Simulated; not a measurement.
# Cu2Al2S4, r2SCAN: a self-consistent calculation at fixed positions

Program: an electronic-structure code (development build), plane waves with its own PAW datasets. The cell is a slab in vacuum. It was generated, and needn't be a real material.

## Input

Lengths are in Å, energies in eV and positions fractional. Keys for the starting density, mixing and convergence are left out.

```yaml
crystal:
  lattice:
    - [10.058301, 0.0, 0.0]
    - [1.484137, -5.220617, 0.0]
    - [0.0, 0.0, 19.71997662]
  atoms:
    - { symbol: Cu, position: [0.810716, 0.085435, 0.49126187] }
    - { symbol: Cu, position: [0.176779, 0.906263, 0.52531648] }
    - { symbol: Al, position: [0.569308, 0.735029, 0.56896501] }
    - { symbol: Al, position: [0.409869, 0.28553, 0.4516103] }
    - { symbol: S, position: [0.37004, 0.547871, 0.53599199] }
    - { symbol: S, position: [0.987546, 0.721517, 0.50532713] }
    - { symbol: S, position: [0.580578, 0.975305, 0.47618561] }
    - { symbol: S, position: [0.205752, 0.167376, 0.43103499] }
kpoints:
  mp_grid: { grid: [2, 4, 1], shift: [0.5, 0.5, 0.0] }
magnetization:
  spin_polarized: false
scf:
  occupations: { method: fermi_dirac }
  lower_state_search: "off"
hamiltonian:
  pseudopotentials: { kind: paw }
  xc: r2scan
efield:
  axis: 3
  dipole_correction: true
basis:
  ecutwfc: 500
```

## Result

- Free energy: -17963.8983 eV per cell, -2245.4873 eV per atom (its zero depends on the PAW datasets)
- Energy extrapolated to zero smearing: -17963.7523 eV per cell
- Valence electrons: 68
- k-points at the start of the run: 4
- Spin: not polarised

Electrons near each atom are the smooth valence density's integral over a sphere (radii in Å: Cu 1.40, Al 1.40, S 1.32). The spheres may overlap, only waves up to 11 Å⁻¹ are summed, and the values aren't ionic charges.

| Atom | Electrons |
|---|---|
| Cu 1 | 18.11 |
| Cu 2 | 18.24 |
| Al 3 | 1.78 |
| Al 4 | 2.39 |
| S 5 | 5.38 |
| S 6 | 5.09 |
| S 7 | 5.48 |
| S 8 | 5.15 |

Long-wave Fourier components of the smooth valence density, as its integral over the cell times exp(-iG·r), in electrons:

| h k l | d, Å | Re | Im |
|---|---|---|---|
| 0 0 1 | 19.720 | -65.6 | 0.44 |
| 0 0 2 | 9.860 | 59.0 | -1.12 |
| 1 0 0 | 9.675 | 9.35 | -6.07 |
| 1 0 1 | 8.686 | -7.86 | 5.18 |
| 1 0 -1 | 8.686 | -11.3 | 5.29 |
| 1 0 2 | 6.906 | 6.11 | -3.21 |
| 1 0 -2 | 6.906 | 14.0 | -2.72 |
| 0 0 3 | 6.573 | -50.1 | 2.19 |
| 1 0 3 | 5.437 | -3.55 | 0.90 |
| 1 0 -3 | 5.437 | -17.5 | -1.16 |
| 1 1 0 | 5.231 | 22.4 | 6.98 |
| 0 1 0 | 5.221 | 30.1 | 3.62 |
| 1 1 1 | 5.056 | -21.5 | -2.84 |
| 1 1 -1 | 5.056 | -23.5 | -11.7 |

This state isn't known to be the ground state.
